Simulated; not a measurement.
# Cd2Rh4O8, r2SCAN: a self-consistent calculation at fixed positions

Program: an electronic-structure code (development build), plane waves with its own PAW datasets. The cell is strained, with displaced atoms. It was generated, and needn't be a real material.

## Input

Lengths are in Å, energies in eV and positions fractional. Keys for the starting density, mixing and convergence are left out.

```yaml
crystal:
  lattice:
    - [-0.004665, 4.405663, 4.468571]
    - [4.461304, 0.004658, 4.459248]
    - [4.483306, 4.418342, -0.017344]
  atoms:
    - { symbol: Cd, position: [0.98102, 0.028515, 0.996939] }
    - { symbol: Cd, position: [0.223185, 0.265271, 0.267927] }
    - { symbol: Rh, position: [0.631647, 0.646506, 0.622251] }
    - { symbol: Rh, position: [0.151715, 0.572629, 0.620562] }
    - { symbol: Rh, position: [0.66603, 0.577302, 0.0899] }
    - { symbol: Rh, position: [0.595331, 0.111898, 0.601887] }
    - { symbol: O, position: [0.3581, 0.382217, 0.399824] }
    - { symbol: O, position: [0.435638, 0.883762, 0.808634] }
    - { symbol: O, position: [0.379886, 0.419184, 0.821631] }
    - { symbol: O, position: [0.855711, 0.443654, 0.807392] }
    - { symbol: O, position: [0.833825, 0.385773, 0.429582] }
    - { symbol: O, position: [0.845767, 0.874057, 0.855894] }
    - { symbol: O, position: [0.397156, 0.856306, 0.362655] }
    - { symbol: O, position: [0.838058, 0.837186, 0.469001] }
kpoints:
  mp_grid: { grid: [4, 4, 4], shift: [0.5, 0.5, 0.0] }
magnetization:
  spin_polarized: false
scf:
  occupations: { method: fermi_dirac, width: 0.0787 }
  lower_state_search: "off"
hamiltonian:
  pseudopotentials: { kind: paw }
  xc: r2scan
basis:
  ecutwfc: 500
```

## Result

- Free energy: -46731.9867 eV per cell, -3337.9991 eV per atom (its zero depends on the PAW datasets)
- Energy extrapolated to zero smearing: -46731.9582 eV per cell
- Valence electrons: 156
- k-points at the start of the run: 32
- Spin: not polarised

Electrons near each atom are the smooth valence density's integral over a sphere (radii in Å: Cd 1.40, Rh 1.40, O 0.95). The spheres may overlap, only waves up to 11 Å⁻¹ are summed, and the values aren't ionic charges.

| Atom | Electrons |
|---|---|
| Cd 1 | 18.61 |
| Cd 2 | 19.09 |
| Rh 3 | 17.40 |
| Rh 4 | 16.73 |
| Rh 5 | 16.14 |
| Rh 6 | 17.03 |
| O 7 | 5.84 |
| O 8 | 5.87 |
| O 9 | 5.66 |
| O 10 | 5.90 |
| O 11 | 5.65 |
| O 12 | 5.56 |
| O 13 | 5.57 |
| O 14 | 5.86 |

Long-wave Fourier components of the smooth valence density, as its integral over the cell times exp(-iG·r), in electrons:

| h k l | d, Å | Re | Im |
|---|---|---|---|
| 0 0 1 | 5.161 | -13.3 | 12.4 |
| 1 0 0 | 5.141 | -5.20 | 9.03 |
| 1 1 1 | 5.134 | 7.52 | -13.8 |
| 0 1 0 | 5.127 | -11.7 | -0.38 |
| 0 1 1 | 4.475 | -6.38 | -0.84 |
| 1 1 0 | 4.473 | -12.6 | -2.71 |
| 1 0 1 | 4.410 | 1.96 | 1.58 |
| 1 0 -1 | 3.173 | 31.9 | 10.4 |
| 1 2 1 | 3.154 | 26.2 | 2.30 |
| 1 1 2 | 3.147 | 27.2 | 5.35 |
| 0 1 -1 | 3.143 | 29.8 | 0.64 |
| 2 1 1 | 3.137 | 26.5 | 11.3 |
| 1 -1 0 | 3.135 | 27.2 | 8.33 |
| 0 1 2 | 2.702 | 23.1 | 23.3 |

This state isn't known to be the ground state.
